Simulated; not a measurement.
# C4Zn8, a composed functional: a self-consistent calculation at fixed positions

Program: an electronic-structure code (development build), plane waves with its own PAW datasets. The cell is a known structure type with other elements put in, at an estimated volume. It was generated, and needn't be a real material.

## Input

Lengths are in Å, energies in eV and positions fractional. Keys for the starting density, mixing and convergence are left out.

```yaml
crystal:
  lattice:
    - [5.524162, 0.0, 0.0]
    - [0.0, 3.393402, 0.0]
    - [0.0, 0.0, 6.609722]
  atoms:
    - { symbol: C, position: [0.2457, 0.25, 0.8843] }
    - { symbol: C, position: [0.2543, 0.75, 0.3843] }
    - { symbol: C, position: [0.7457, 0.25, 0.6157] }
    - { symbol: C, position: [0.7543, 0.75, 0.1157] }
    - { symbol: Zn, position: [0.1517, 0.25, 0.5758] }
    - { symbol: Zn, position: [0.3483, 0.75, 0.0758] }
    - { symbol: Zn, position: [0.6517, 0.25, 0.9242] }
    - { symbol: Zn, position: [0.8483, 0.75, 0.4242] }
    - { symbol: Zn, position: [0.0173, 0.25, 0.1851] }
    - { symbol: Zn, position: [0.4827, 0.75, 0.6851] }
    - { symbol: Zn, position: [0.5173, 0.25, 0.3149] }
    - { symbol: Zn, position: [0.9827, 0.75, 0.8149] }
kpoints:
  mp_grid: { grid: [3, 5, 3], shift: [0.5, 0.0, 0.0] }
magnetization:
  spin_polarized: false
scf:
  occupations: { method: gaussian, width: 0.0186 }
  lower_state_search: "off"
hamiltonian:
  pseudopotentials: { kind: paw }
  xc:
    exchange: { pbe: { weight: 1.0, kappa: 1.109, mu: 0.1413 } }
    correlation: pbesol
basis:
  ecutwfc: 420
```

## Result

- Free energy: -27305.3661 eV per cell, -2275.4472 eV per atom (its zero depends on the PAW datasets)
- Energy extrapolated to zero smearing: -27305.3661 eV per cell
- Valence electrons: 112
- k-points at the start of the run: 12
- Spin: not polarised

Electrons near each atom are the smooth valence density's integral over a sphere (radii in Å: C 1.06, Zn 1.40). The spheres may overlap, only waves up to 11 Å⁻¹ are summed, and the values aren't ionic charges.

| Atom | Electrons |
|---|---|
| C 1 | 3.70 |
| C 2 | 3.70 |
| C 3 | 3.70 |
| C 4 | 3.70 |
| Zn 5 | 11.97 |
| Zn 6 | 11.97 |
| Zn 7 | 11.97 |
| Zn 8 | 11.97 |
| Zn 9 | 11.55 |
| Zn 10 | 11.55 |
| Zn 11 | 11.55 |
| Zn 12 | 11.55 |

Long-wave Fourier components of the smooth valence density, as its integral over the cell times exp(-iG·r), in electrons:

| h k l | d, Å | Re | Im |
|---|---|---|---|
| 1 0 1 | 4.239 | -4.46 | 0.00 |
| 1 0 -1 | 4.239 | -4.46 | 0.00 |
| 0 0 2 | 3.305 | -2.49 | 0.00 |
| 0 1 1 | 3.019 | -9.03 | 0.00 |
| 0 1 -1 | 3.019 | 9.03 | 0.00 |
| 1 0 2 | 2.836 | -15.3 | 0.00 |
| 1 0 -2 | 2.836 | 15.3 | 0.00 |
| 2 0 0 | 2.762 | 12.2 | 0.00 |
| 1 1 1 | 2.649 | 15.2 | 0.00 |
| 1 1 -1 | 2.649 | 15.2 | 0.00 |
| 1 -1 1 | 2.649 | -15.2 | 0.00 |
| 1 -1 -1 | 2.649 | -15.2 | 0.00 |
| 2 0 1 | 2.549 | 7.47 | 0.00 |
| 2 0 -1 | 2.549 | -7.47 | 0.00 |

This state isn't known to be the ground state.
